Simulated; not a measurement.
# PrCuTi3, r2SCAN +U: a self-consistent calculation at fixed positions

Program: an electronic-structure code (development build), plane waves with its own PAW datasets. The cell is a known structure type with other elements put in, at an estimated volume. It was generated, and needn't be a real material.

## Input

Lengths are in Å, energies in eV and positions fractional. Keys for the starting density, mixing and convergence are left out.

```yaml
crystal:
  lattice:
    - [0.0, 4.07502546, 0.0]
    - [4.07502546, 0.0, 0.0]
    - [2.03751323, 2.03751323, -5.00527933]
  atoms:
    - { symbol: Pr, position: [0.1365, 0.1365, 0.727], spin: 2.0 }
    - { symbol: Cu, position: [0.5221, 0.5221, 0.9558], spin: 1.0 }
    - { symbol: Ti, position: [0.8858, 0.3858, 0.2284], spin: 1.0 }
    - { symbol: Ti, position: [0.3858, 0.8858, 0.2284], spin: 1.0 }
    - { symbol: Ti, position: [0.7504, 0.7504, 0.4992], spin: 1.0 }
kpoints:
  mp_grid: { grid: [5, 5, 4], shift: [0.5, 0.5, 0.5] }
magnetization:
  spin_polarized: true
scf:
  occupations: { method: fermi_dirac, width: 0.0889 }
hamiltonian:
  pseudopotentials: { kind: paw }
  xc: r2scan
  hubbard:
    projectors: all-electron-ortho-atomic
    sites:
      - { species: Cu, l: d, u_eff: 2.07 }
      - { species: Pr, l: f, u_eff: 5.63 }
      - { species: Ti, l: d, u_eff: 2.19 }
basis:
  ecutwfc: 500
```

## Result

- Free energy: -21083.2068 eV per cell, -4216.6414 eV per atom (its zero depends on the PAW datasets)
- Energy extrapolated to zero smearing: -21083.1499 eV per cell
- Valence electrons: 68
- k-points at the start of the run: 50 (the crystal's symmetry wasn't imposed)
- Spin: collinear
- Total spin moment of the cell: about 0.6 μB

Electrons near each atom are the smooth valence density's integral over a sphere (radii in Å: Pr 1.40, Cu 1.40, Ti 1.40). The spheres may overlap, only waves up to 11 Å⁻¹ are summed, and the values aren't ionic charges. The spin moments are the program's own, from other spheres that don't overlap.

| Atom | Electrons | Spin moment, μB |
|---|---|---|
| Pr 1 | 10.61 | 2.12 |
| Cu 2 | 19.17 | 0.01 |
| Ti 3 | 11.25 | 0.63 |
| Ti 4 | 11.28 | -0.94 |
| Ti 5 | 11.48 | -0.92 |

Long-wave Fourier components of the smooth valence density, as its integral over the cell times exp(-iG·r), in electrons:

| h k l | d, Å | Re | Im |
|---|---|---|---|
| 0 0 1 | 5.005 | 7.89 | -5.63 |
| 0 1 1 | 3.774 | -10.9 | -5.21 |
| 1 0 1 | 3.774 | -10.9 | -5.19 |
| 0 1 0 | 3.774 | -10.9 | 5.21 |
| 1 0 0 | 3.774 | -10.9 | 5.19 |
| 1 -1 0 | 2.881 | 12.6 | 0.00 |
| 1 1 1 | 2.881 | 12.6 | 0.00 |
| 0 1 2 | 2.582 | -16.1 | 3.26 |
| 1 0 2 | 2.582 | -16.1 | 3.29 |
| 0 1 -1 | 2.582 | -16.1 | -3.26 |
| 1 0 -1 | 2.582 | -16.1 | -3.29 |
| 0 0 2 | 2.503 | 1.53 | 2.68 |
| 1 1 2 | 2.497 | 4.31 | 19.8 |
| 1 -1 1 | 2.497 | 4.30 | 19.8 |

This state isn't known to be the ground state. An open f shell has many self-consistent states, and a run often ends in a higher one.
